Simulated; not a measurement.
# CoIC5O5, PBE: a self-consistent calculation at fixed positions

Program: an electronic-structure code (development build), plane waves with its own PAW datasets. The system is an isolated atom, molecule or cluster in a periodic box.

## Input

Lengths are in Å, energies in eV and positions fractional. Keys for the starting density, mixing and convergence are left out.

```yaml
crystal:
  lattice:
    - [17.861442, 0.0, 0.0]
    - [0.0, 16.245316, 0.0]
    - [0.0, 0.0, 16.592243]
  atoms:
    - { symbol: Co, position: [0.498993936, 0.492612186, 0.502635322] }
    - { symbol: I, position: [0.535071523, 0.389649124, 0.409182431] }
    - { symbol: C, position: [0.602225109, 0.515750625, 0.52364611] }
    - { symbol: O, position: [0.665245401, 0.530049301, 0.537541333] }
    - { symbol: C, position: [0.469444694, 0.580259844, 0.574208807] }
    - { symbol: O, position: [0.448894501, 0.631943142, 0.620331381] }
    - { symbol: C, position: [0.393619988, 0.473738951, 0.475057496] }
    - { symbol: O, position: [0.334754599, 0.45911995, 0.462273415] }
    - { symbol: C, position: [0.496459413, 0.414470005, 0.587589599] }
    - { symbol: O, position: [0.494366509, 0.368056858, 0.639638836] }
    - { symbol: C, position: [0.499880782, 0.573617562, 0.412368225] }
    - { symbol: O, position: [0.503045872, 0.621184546, 0.360361164] }
kpoints:
  mp_grid: { grid: [1, 1, 1], shift: [0.0, 0.0, 0.0] }
magnetization:
  spin_polarized: false
scf:
  occupations: { method: fermi_dirac }
  lower_state_search: "off"
hamiltonian:
  pseudopotentials: { kind: paw }
  xc: pbe
basis:
  ecutwfc: 420
```

## Result

- Free energy: -16722.3357 eV per cell, -1393.5280 eV per atom (its zero depends on the PAW datasets)
- Energy extrapolated to zero smearing: -16722.1953 eV per cell
- Valence electrons: 84
- k-points at the start of the run: 1
- Spin: not polarised

Electrons near each atom are the smooth valence density's integral over a sphere (radii in Å: Co 1.39, I 1.40, C 1.06, O 0.95). The spheres may overlap, only waves up to 11 Å⁻¹ are summed, and the values aren't ionic charges.

| Atom | Electrons |
|---|---|
| Co 1 | 17.96 |
| I 2 | 15.17 |
| C 3 | 4.69 |
| O 4 | 5.91 |
| C 5 | 4.57 |
| O 6 | 5.87 |
| C 7 | 5.07 |
| O 8 | 6.06 |
| C 9 | 4.83 |
| O 10 | 5.96 |
| C 11 | 4.71 |
| O 12 | 5.94 |

Long-wave Fourier components of the smooth valence density, as its integral over the cell times exp(-iG·r), in electrons:

| h k l | d, Å | Re | Im |
|---|---|---|---|
| 1 0 0 | 17.861 | -74.6 | 0.73 |
| 0 0 1 | 16.592 | -72.1 | -3.04 |
| 0 1 0 | 16.245 | -71.4 | -6.47 |
| 1 0 1 | 12.156 | 64.0 | 2.19 |
| 1 0 -1 | 12.156 | 62.5 | -3.73 |
| 1 1 0 | 12.018 | 63.5 | 5.37 |
| 1 -1 0 | 12.018 | 61.7 | -6.78 |
| 0 1 1 | 11.608 | 60.6 | 8.56 |
| 0 1 -1 | 11.608 | 64.4 | 3.20 |
| 1 1 1 | 9.733 | -53.1 | -7.51 |
| 1 1 -1 | 9.733 | -55.9 | -2.10 |
| 1 -1 1 | 9.733 | -55.0 | 3.67 |
| 1 -1 -1 | 9.733 | -52.9 | 8.69 |
| 2 0 0 | 8.931 | 54.0 | -1.39 |

This state isn't known to be the ground state.
